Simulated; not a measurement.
# Rb2B2H8, revPBE: a self-consistent calculation at fixed positions

Program: an electronic-structure code (development build), plane waves with its own PAW datasets. The cell is strained, with displaced atoms. It was generated, and needn't be a real material.

## Input

Lengths are in Å, energies in eV and positions fractional. Keys for the starting density, mixing and convergence are left out.

```yaml
crystal:
  lattice:
    - [0.073963, 4.954638, 0.008195]
    - [5.098741, 0.073963, -0.038162]
    - [2.616146, 2.507902, -3.882857]
  atoms:
    - { symbol: Rb, position: [0.235423, 0.240614, 0.515601] }
    - { symbol: Rb, position: [0.76735, 0.766499, 0.462795] }
    - { symbol: B, position: [0.49519, 0.01384, 0.984922] }
    - { symbol: B, position: [0.024599, 0.503696, 0.006944] }
    - { symbol: H, position: [0.474005, 0.199523, 0.825452] }
    - { symbol: H, position: [0.770181, 0.29805, 0.175054] }
    - { symbol: H, position: [0.700611, 0.955035, 0.831384] }
    - { symbol: H, position: [0.060421, 0.533325, 0.164497] }
    - { symbol: H, position: [0.544638, 0.04033, 0.153998] }
    - { symbol: H, position: [0.195815, 0.465907, 0.847147] }
    - { symbol: H, position: [0.283642, 0.792494, 0.171874] }
    - { symbol: H, position: [0.954207, 0.696667, 0.855429] }
kpoints:
  mp_grid: { grid: [4, 4, 5], shift: [0.5, 0.5, 0.5] }
magnetization:
  spin_polarized: false
scf:
  occupations: { method: fermi_dirac }
  lower_state_search: "off"
hamiltonian:
  pseudopotentials: { kind: paw }
  xc: revpbe
basis:
  ecutwfc: 420
```

## Result

- Free energy: -6982.7658 eV per cell, -581.8971 eV per atom (its zero depends on the PAW datasets)
- Energy extrapolated to zero smearing: -6982.7658 eV per cell
- Valence electrons: 32
- k-points at the start of the run: 40
- Spin: not polarised

Electrons near each atom are the smooth valence density's integral over a sphere (radii in Å: Rb 1.40, B 1.15, H 0.66). The spheres may overlap, only waves up to 11 Å⁻¹ are summed, and the values aren't ionic charges.

| Atom | Electrons |
|---|---|
| Rb 1 | 7.59 |
| Rb 2 | 7.59 |
| B 3 | 4.38 |
| B 4 | 4.36 |
| H 5 | 1.05 |
| H 6 | 0.80 |
| H 7 | 0.90 |
| H 8 | 0.99 |
| H 9 | 0.90 |
| H 10 | 1.02 |
| H 11 | 0.88 |
| H 12 | 0.91 |

Long-wave Fourier components of the smooth valence density, as its integral over the cell times exp(-iG·r), in electrons:

| h k l | d, Å | Re | Im |
|---|---|---|---|
| 0 1 1 | 4.286 | 0.90 | 0.46 |
| 0 1 0 | 4.226 | 0.90 | -0.15 |
| 1 0 0 | 4.178 | 1.04 | -0.36 |
| 1 0 1 | 4.164 | 0.63 | -0.72 |
| 0 0 1 | 3.868 | -3.13 | -0.69 |
| 1 1 1 | 3.606 | 3.17 | 0.73 |
| 1 -1 0 | 3.501 | 2.75 | 0.14 |
| 1 1 2 | 2.648 | -10.9 | -2.76 |
| 1 1 0 | 2.627 | -10.6 | 2.95 |
| 1 -1 -1 | 2.612 | -10.6 | -1.66 |
| 1 -1 1 | 2.579 | -10.4 | 1.49 |
| 0 2 1 | 2.548 | 9.43 | -0.07 |
| 2 0 1 | 2.477 | 8.42 | 0.09 |
| 0 1 2 | 2.315 | -1.46 | 0.10 |

This state isn't known to be the ground state.
